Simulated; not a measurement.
# Y8F7HO8, a composed functional: a self-consistent calculation at fixed positions

Program: an electronic-structure code (development build), plane waves with its own PAW datasets. The cell is a crystal's, with a point defect. It was generated, and needn't be a real material.

## Input

Lengths are in Å, energies in eV and positions fractional. Keys for the starting density, mixing and convergence are left out.

```yaml
crystal:
  lattice:
    - [7.747135, 0.00341, -0.008583]
    - [-3.870615, 6.70892, -0.000431]
    - [1.930159, 1.114768, 6.400066]
  atoms:
    - { symbol: "Y", position: [0.282066, 0.38937, 0.691161] }
    - { symbol: "Y", position: [0.231899, 0.87851, 0.739226] }
    - { symbol: "Y", position: [0.776106, 0.385196, 0.739954] }
    - { symbol: "Y", position: [0.760061, 0.874909, 0.691595] }
    - { symbol: "Y", position: [0.243663, 0.135955, 0.300753] }
    - { symbol: "Y", position: [0.209792, 0.591421, 0.303829] }
    - { symbol: "Y", position: [0.738682, 0.099995, 0.265658] }
    - { symbol: "Y", position: [0.734177, 0.605081, 0.271992] }
    - { symbol: F, position: [0.137829, 0.316004, 0.091595] }
    - { symbol: F, position: [0.116457, 0.795061, 0.138838] }
    - { symbol: F, position: [0.632737, 0.293855, 0.095556] }
    - { symbol: F, position: [0.626045, 0.790039, 0.123937] }
    - { symbol: F, position: [0.377902, 0.19529, 0.881248] }
    - { symbol: F, position: [0.386195, 0.68327, 0.888506] }
    - { symbol: F, position: [0.862291, 0.206468, 0.874406] }
    - { symbol: H, position: [0.846632, 0.642483, 0.893994] }
    - { symbol: O, position: [0.405595, 0.459419, 0.350792] }
    - { symbol: O, position: [0.378871, 0.91852, 0.350147] }
    - { symbol: O, position: [0.906682, 0.452222, 0.340991] }
    - { symbol: O, position: [0.889303, 0.926672, 0.347286] }
    - { symbol: O, position: [0.111481, 0.078441, 0.637692] }
    - { symbol: O, position: [0.087696, 0.531807, 0.622601] }
    - { symbol: O, position: [0.617206, 0.072064, 0.667229] }
    - { symbol: O, position: [0.611227, 0.59081, 0.656484] }
kpoints:
  mp_grid: { grid: [3, 3, 3], shift: [0.0, 0.0, 0.5] }
magnetization:
  spin_polarized: false
scf:
  occupations: { method: cold, width: 0.0127 }
  lower_state_search: "off"
hamiltonian:
  pseudopotentials: { kind: paw }
  xc: { exchange: r2scan, correlation: pbe }
basis:
  ecutwfc: 500
```

## Result

- Free energy: -41156.4189 eV per cell, -1714.8508 eV per atom (its zero depends on the PAW datasets)
- Energy extrapolated to zero smearing: -41156.4189 eV per cell
- Valence electrons: 186
- k-points at the start of the run: 14
- Spin: not polarised

Electrons near each atom are the smooth valence density's integral over a sphere (radii in Å: Y 1.40, F 0.96, H 0.66, O 0.95). The spheres may overlap, only waves up to 11 Å⁻¹ are summed, and the values aren't ionic charges.

| Atom | Electrons |
|---|---|
| Y 1 | 8.98 |
| Y 2 | 8.60 |
| Y 3 | 9.18 |
| Y 4 | 9.17 |
| Y 5 | 8.86 |
| Y 6 | 9.30 |
| Y 7 | 8.69 |
| Y 8 | 8.92 |
| F 9 | 6.76 |
| F 10 | 6.77 |
| F 11 | 6.79 |
| F 12 | 6.77 |
| F 13 | 6.76 |
| F 14 | 6.76 |
| F 15 | 6.81 |
| H 16 | 0.69 |
| O 17 | 5.86 |
| O 18 | 5.71 |
| O 19 | 5.81 |
| O 20 | 5.78 |
| O 21 | 5.82 |
| O 22 | 5.88 |
| O 23 | 5.71 |
| O 24 | 5.84 |

Long-wave Fourier components of the smooth valence density, as its integral over the cell times exp(-iG·r), in electrons:

| h k l | d, Å | Re | Im |
|---|---|---|---|
| 0 1 0 | 6.612 | -3.77 | -4.99 |
| 1 -1 0 | 6.608 | -0.40 | 6.54 |
| 0 0 1 | 6.403 | -6.73 | -3.86 |
| 1 0 0 | 6.342 | -1.74 | -2.02 |
| 1 0 1 | 5.495 | -5.28 | -2.15 |
| 0 1 1 | 5.051 | 8.51 | -4.04 |
| 1 -1 1 | 5.050 | -8.37 | -1.25 |
| 0 1 -1 | 4.251 | -6.22 | -8.19 |
| 1 -1 -1 | 4.250 | -2.95 | 1.21 |
| 1 0 -1 | 3.910 | -6.25 | 5.41 |
| 1 -2 0 | 3.873 | 5.76 | -5.80 |
| 1 1 0 | 3.712 | 0.88 | -0.48 |
| 2 -1 0 | 3.710 | -11.1 | -4.00 |
| 1 1 1 | 3.707 | 11.2 | 1.18 |

This state isn't known to be the ground state.
